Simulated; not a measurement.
# Se6CoSn, PBE0: a self-consistent calculation at fixed positions

Program: an electronic-structure code (development build), plane waves with its own PAW datasets. The cell is a known structure type with other elements put in, at an estimated volume. It was generated, and needn't be a real material.

## Input

Lengths are in Å, energies in eV and positions fractional. Keys for the starting density, mixing and convergence are left out.

```yaml
crystal:
  lattice:
    - [6.516579, 0.0, 0.0]
    - [-3.258289, 5.643525, 0.0]
    - [0.0, -3.762346, 5.807934]
  atoms:
    - { symbol: Se, position: [0.421, 0.23, 0.249] }
    - { symbol: Se, position: [0.019, 0.44, 0.249] }
    - { symbol: Se, position: [0.809, 0.828, 0.249] }
    - { symbol: Se, position: [0.579, 0.77, 0.751] }
    - { symbol: Se, position: [0.981, 0.56, 0.751] }
    - { symbol: Se, position: [0.191, 0.172, 0.751] }
    - { symbol: Co, position: [0.5, 0.0, 0.5] }
    - { symbol: Sn, position: [0.0, 0.0, 0.0] }
kpoints:
  mp_grid: { grid: [2, 2, 2], shift: [0, 0, 0] }
magnetization:
  spin_polarized: false
scf:
  occupations: { method: fermi_dirac }
hamiltonian:
  pseudopotentials: { kind: paw }
  xc: pbe0
basis:
  ecutwfc: 420
```

## Result

The hybrid ran on the mesh above. Its free energy and density were then corrected to a 4×4×3 mesh, by adding the change that a PBE run showed between the two meshes.

- Free energy: -43966.9779 eV per cell, -5495.8722 eV per atom (its zero depends on the PAW datasets)
- Valence electrons: 127
- k-points at the start of the run: 4
- Spin: not polarised

Electrons near each atom are the smooth valence density's integral over a sphere (radii in Å: Se 1.40, Co 1.39, Sn 1.40). The spheres may overlap, only waves up to 11 Å⁻¹ are summed, and the values aren't ionic charges.

| Atom | Electrons |
|---|---|
| Se 1 | 14.77 |
| Se 2 | 14.77 |
| Se 3 | 14.77 |
| Se 4 | 14.77 |
| Se 5 | 14.77 |
| Se 6 | 14.77 |
| Co 7 | 15.71 |
| Sn 8 | 12.67 |

Long-wave Fourier components of the smooth valence density, as its integral over the cell times exp(-iG·r), in electrons:

| h k l | d, Å | Re | Im |
|---|---|---|---|
| 0 0 1 | 5.808 | -3.16 | 0.00 |
| 0 1 -1 | 5.369 | 9.43 | 0.00 |
| 1 0 0 | 5.369 | 9.42 | 0.00 |
| 1 -1 0 | 5.369 | 9.42 | 0.00 |
| 0 1 0 | 4.737 | 16.5 | 0.00 |
| 1 0 -1 | 4.737 | 16.5 | 0.00 |
| 1 -1 1 | 4.737 | 16.5 | 0.00 |
| 0 1 -2 | 3.448 | 30.2 | 0.00 |
| 1 0 1 | 3.448 | 30.2 | 0.00 |
| 1 -1 -1 | 3.448 | 30.2 | 0.00 |
| 1 1 -1 | 3.258 | -8.58 | 0.00 |
| 1 -2 1 | 3.258 | -8.57 | 0.00 |
| 2 -1 0 | 3.258 | -8.58 | 0.00 |
| 1 -1 2 | 2.965 | -14.8 | 0.00 |

This state isn't known to be the ground state.
